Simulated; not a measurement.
# Cd2H4O4Al2Li2As2, r2SCAN: a self-consistent calculation at fixed positions

Program: an electronic-structure code (development build), plane waves with its own PAW datasets. The cell is a stack of two films. It was generated, and needn't be a real material.

## Input

Lengths are in Å, energies in eV and positions fractional. Keys for the starting density, mixing and convergence are left out.

```yaml
crystal:
  lattice:
    - [6.350538, 0.009778, 0.055952]
    - [0.467898, 3.642641, -0.08907]
    - [0.08049, -0.23566, 8.796298]
  atoms:
    - { symbol: Cd, position: [0.291596, 0.11271, 0.288764] }
    - { symbol: Cd, position: [0.823532, 0.343283, 0.440883] }
    - { symbol: H, position: [0.579165, 0.486272, 0.202814] }
    - { symbol: H, position: [0.076728, 0.249478, 0.047542] }
    - { symbol: H, position: [0.818325, 0.192449, 0.117346] }
    - { symbol: O, position: [0.111396, 0.687685, 0.41726] }
    - { symbol: O, position: [0.42373, 0.554, 0.17027] }
    - { symbol: O, position: [0.572312, 0.961186, 0.440949] }
    - { symbol: H, position: [0.901515, 0.572546, 0.200943] }
    - { symbol: O, position: [0.911827, 0.257469, 0.21243] }
    - { symbol: Al, position: [0.929892, 0.22634, 0.627068] }
    - { symbol: Al, position: [0.940721, 0.724768, 0.864038] }
    - { symbol: Li, position: [0.700615, 0.733694, 0.625297] }
    - { symbol: Li, position: [0.179648, 0.227442, 0.86079] }
    - { symbol: As, position: [0.178506, 0.719797, 0.623167] }
    - { symbol: As, position: [0.696717, 0.227951, 0.86295] }
kpoints:
  mp_grid: { grid: [3, 5, 2], shift: [0.0, 0.5, 0.5] }
magnetization:
  spin_polarized: false
scf:
  occupations: { method: fermi_dirac, width: 0.0644 }
  lower_state_search: "off"
hamiltonian:
  pseudopotentials: { kind: paw }
  xc: r2scan
basis:
  ecutwfc: 500
```

## Result

- Free energy: -30083.6797 eV per cell, -1880.2300 eV per atom (its zero depends on the PAW datasets)
- Energy extrapolated to zero smearing: -30083.6737 eV per cell
- Valence electrons: 110
- k-points at the start of the run: 15
- Spin: not polarised

Electrons near each atom are the smooth valence density's integral over a sphere (radii in Å: Cd 1.40, H 0.66, O 0.95, Al 1.40, Li 1.40, As 1.40). The spheres may overlap, only waves up to 11 Å⁻¹ are summed, and the values aren't ionic charges.

| Atom | Electrons |
|---|---|
| Cd 1 | 18.63 |
| Cd 2 | 19.27 |
| H 3 | 0.92 |
| H 4 | 0.58 |
| H 5 | 0.82 |
| O 6 | 5.67 |
| O 7 | 5.74 |
| O 8 | 5.55 |
| H 9 | 0.67 |
| O 10 | 5.85 |
| Al 11 | 4.17 |
| Al 12 | 2.42 |
| Li 13 | 3.57 |
| Li 14 | 3.01 |
| As 15 | 14.52 |
| As 16 | 14.27 |

Long-wave Fourier components of the smooth valence density, as its integral over the cell times exp(-iG·r), in electrons:

| h k l | d, Å | Re | Im |
|---|---|---|---|
| 0 0 1 | 8.786 | -27.6 | -15.1 |
| 1 0 0 | 6.296 | 8.69 | 1.40 |
| 1 0 1 | 5.178 | -23.0 | 7.46 |
| 1 0 -1 | 5.059 | 1.05 | -0.82 |
| 0 0 2 | 4.393 | -5.75 | 17.7 |
| 1 0 2 | 3.645 | -11.4 | 16.6 |
| 0 1 0 | 3.638 | -0.39 | -21.1 |
| 1 0 -2 | 3.562 | 24.3 | 22.0 |
| 0 1 -1 | 3.425 | 15.7 | -5.38 |
| 1 1 0 | 3.344 | 14.1 | -10.1 |
| 0 1 1 | 3.301 | -11.3 | -12.7 |
| 1 1 -1 | 3.162 | 22.0 | -7.33 |
| 2 0 0 | 3.148 | -27.8 | 1.28 |
| 1 1 1 | 3.089 | -17.5 | 19.5 |

This state isn't known to be the ground state.
